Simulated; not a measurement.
# Sr3P2Bi8, r2SCAN: a self-consistent calculation at fixed positions

Program: an electronic-structure code (development build), plane waves with its own PAW datasets. The cell is a known structure type with other elements put in, at an estimated volume. It was generated, and needn't be a real material.

## Input

Lengths are in Å, energies in eV and positions fractional. Keys for the starting density, mixing and convergence are left out.

```yaml
crystal:
  lattice:
    - [3.361265, 5.821876, 0.0]
    - [-3.361265, 5.821876, 0.0]
    - [0.0, -3.881251, 8.228923]
  atoms:
    - { symbol: Sr, position: [0.0, 0.0, 0.0] }
    - { symbol: Sr, position: [0.79332, 0.79332, 0.37996] }
    - { symbol: Sr, position: [0.20668, 0.20668, 0.62004] }
    - { symbol: P, position: [0.59351, 0.59351, 0.78053] }
    - { symbol: P, position: [0.40649, 0.40649, 0.21947] }
    - { symbol: Bi, position: [0.6716, 0.6716, 0.0148] }
    - { symbol: Bi, position: [0.3284, 0.3284, 0.9852] }
    - { symbol: Bi, position: [0.7231, 0.25436, 0.70056] }
    - { symbol: Bi, position: [0.7231, 0.7231, 0.70056] }
    - { symbol: Bi, position: [0.25436, 0.7231, 0.70056] }
    - { symbol: Bi, position: [0.2769, 0.74564, 0.29944] }
    - { symbol: Bi, position: [0.74564, 0.2769, 0.29944] }
    - { symbol: Bi, position: [0.2769, 0.2769, 0.29944] }
kpoints:
  mp_grid: { grid: [3, 3, 3], shift: [0.0, 0.0, 0.5] }
magnetization:
  spin_polarized: false
scf:
  occupations: { method: fermi_dirac }
  lower_state_search: "off"
hamiltonian:
  pseudopotentials: { kind: paw }
  xc: r2scan
basis:
  ecutwfc: 500
```

## Result

- Free energy: -111434.0077 eV per cell, -8571.8467 eV per atom (its zero depends on the PAW datasets)
- Energy extrapolated to zero smearing: -111433.8797 eV per cell
- Valence electrons: 160
- k-points at the start of the run: 6
- Spin: not polarised

Electrons near each atom are the smooth valence density's integral over a sphere (radii in Å: Sr 1.40, P 1.39, Bi 1.40). The spheres may overlap, only waves up to 11 Å⁻¹ are summed, and the values aren't ionic charges.

| Atom | Electrons |
|---|---|
| Sr 1 | 8.15 |
| Sr 2 | 8.13 |
| Sr 3 | 8.13 |
| P 4 | 8.90 |
| P 5 | 8.90 |
| Bi 6 | 13.57 |
| Bi 7 | 13.57 |
| Bi 8 | 13.61 |
| Bi 9 | 13.61 |
| Bi 10 | 13.61 |
| Bi 11 | 13.61 |
| Bi 12 | 13.61 |
| Bi 13 | 13.61 |

Long-wave Fourier components of the smooth valence density, as its integral over the cell times exp(-iG·r), in electrons:

| h k l | d, Å | Re | Im |
|---|---|---|---|
| 0 0 1 | 8.229 | -0.20 | 0.00 |
| 1 0 0 | 5.666 | -14.9 | 0.00 |
| 0 1 0 | 5.666 | -14.9 | 0.00 |
| 1 1 -1 | 5.666 | -14.9 | 0.00 |
| 1 0 -1 | 5.266 | 9.03 | 0.00 |
| 0 1 -1 | 5.266 | 9.03 | 0.00 |
| 1 1 0 | 5.266 | 9.03 | 0.00 |
| 0 1 1 | 4.235 | -17.4 | 0.00 |
| 1 0 1 | 4.235 | -17.4 | 0.00 |
| 1 1 -2 | 4.235 | -17.4 | 0.00 |
| 0 0 2 | 4.114 | -28.9 | 0.00 |
| 0 1 -2 | 3.766 | 4.66 | 0.00 |
| 1 0 -2 | 3.766 | 4.66 | 0.00 |
| 1 1 1 | 3.766 | 4.66 | 0.00 |

This state isn't known to be the ground state.
